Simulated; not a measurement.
# Bi2K2C2, r2SCAN: a self-consistent calculation at fixed positions

Program: an electronic-structure code (development build), plane waves with its own PAW datasets. The cell is a known structure type with other elements put in, at an estimated volume. It was generated, and needn't be a real material.

## Input

Lengths are in Å, energies in eV and positions fractional. Keys for the starting density, mixing and convergence are left out.

```yaml
crystal:
  lattice:
    - [0.0, 3.671623, 0.0]
    - [6.524965, -1.835812, 0.0]
    - [1.81028, 0.0, -6.111402]
  atoms:
    - { symbol: Bi, position: [0.362, 0.724, 0.851] }
    - { symbol: Bi, position: [0.638, 0.276, 0.149] }
    - { symbol: K, position: [0.128, 0.256, 0.654] }
    - { symbol: K, position: [0.872, 0.744, 0.346] }
    - { symbol: C, position: [0.748, 0.496, 0.76] }
    - { symbol: C, position: [0.252, 0.504, 0.24] }
kpoints:
  mp_grid: { grid: [5, 3, 3], shift: [0.0, 0.0, 0.5] }
magnetization:
  spin_polarized: false
scf:
  occupations: { method: fermi_dirac }
  lower_state_search: "off"
hamiltonian:
  pseudopotentials: { kind: paw }
  xc: r2scan
basis:
  ecutwfc: 500
```

## Result

- Free energy: -28404.9580 eV per cell, -4734.1597 eV per atom (its zero depends on the PAW datasets)
- Energy extrapolated to zero smearing: -28404.9497 eV per cell
- Valence electrons: 56
- k-points at the start of the run: 23
- Spin: not polarised

Electrons near each atom are the smooth valence density's integral over a sphere (radii in Å: Bi 1.40, K 1.40, C 1.06). The spheres may overlap, only waves up to 11 Å⁻¹ are summed, and the values aren't ionic charges.

| Atom | Electrons |
|---|---|
| Bi 1 | 12.85 |
| Bi 2 | 12.85 |
| K 3 | 7.95 |
| K 4 | 7.95 |
| C 5 | 3.41 |
| C 6 | 3.41 |

Long-wave Fourier components of the smooth valence density, as its integral over the cell times exp(-iG·r), in electrons:

| h k l | d, Å | Re | Im |
|---|---|---|---|
| 0 1 0 | 6.256 | -12.0 | 0.00 |
| 0 0 1 | 6.111 | 6.69 | 0.00 |
| 0 1 1 | 5.166 | -9.08 | 0.00 |
| 0 1 -1 | 3.858 | 3.69 | 0.00 |
| 1 0 0 | 3.523 | -4.14 | 0.00 |
| 1 -1 0 | 3.523 | -4.14 | 0.00 |
| 0 2 1 | 3.174 | 0.07 | 0.00 |
| 1 0 1 | 3.164 | 0.85 | 0.00 |
| 1 -1 -1 | 3.164 | 0.85 | 0.00 |
| 0 2 0 | 3.128 | -21.0 | 0.00 |
| 0 1 2 | 3.117 | -19.5 | 0.00 |
| 0 0 2 | 3.056 | -13.5 | 0.00 |
| 1 0 -1 | 2.952 | -20.7 | 0.00 |
| 1 -1 1 | 2.952 | -20.7 | 0.00 |

This state isn't known to be the ground state.
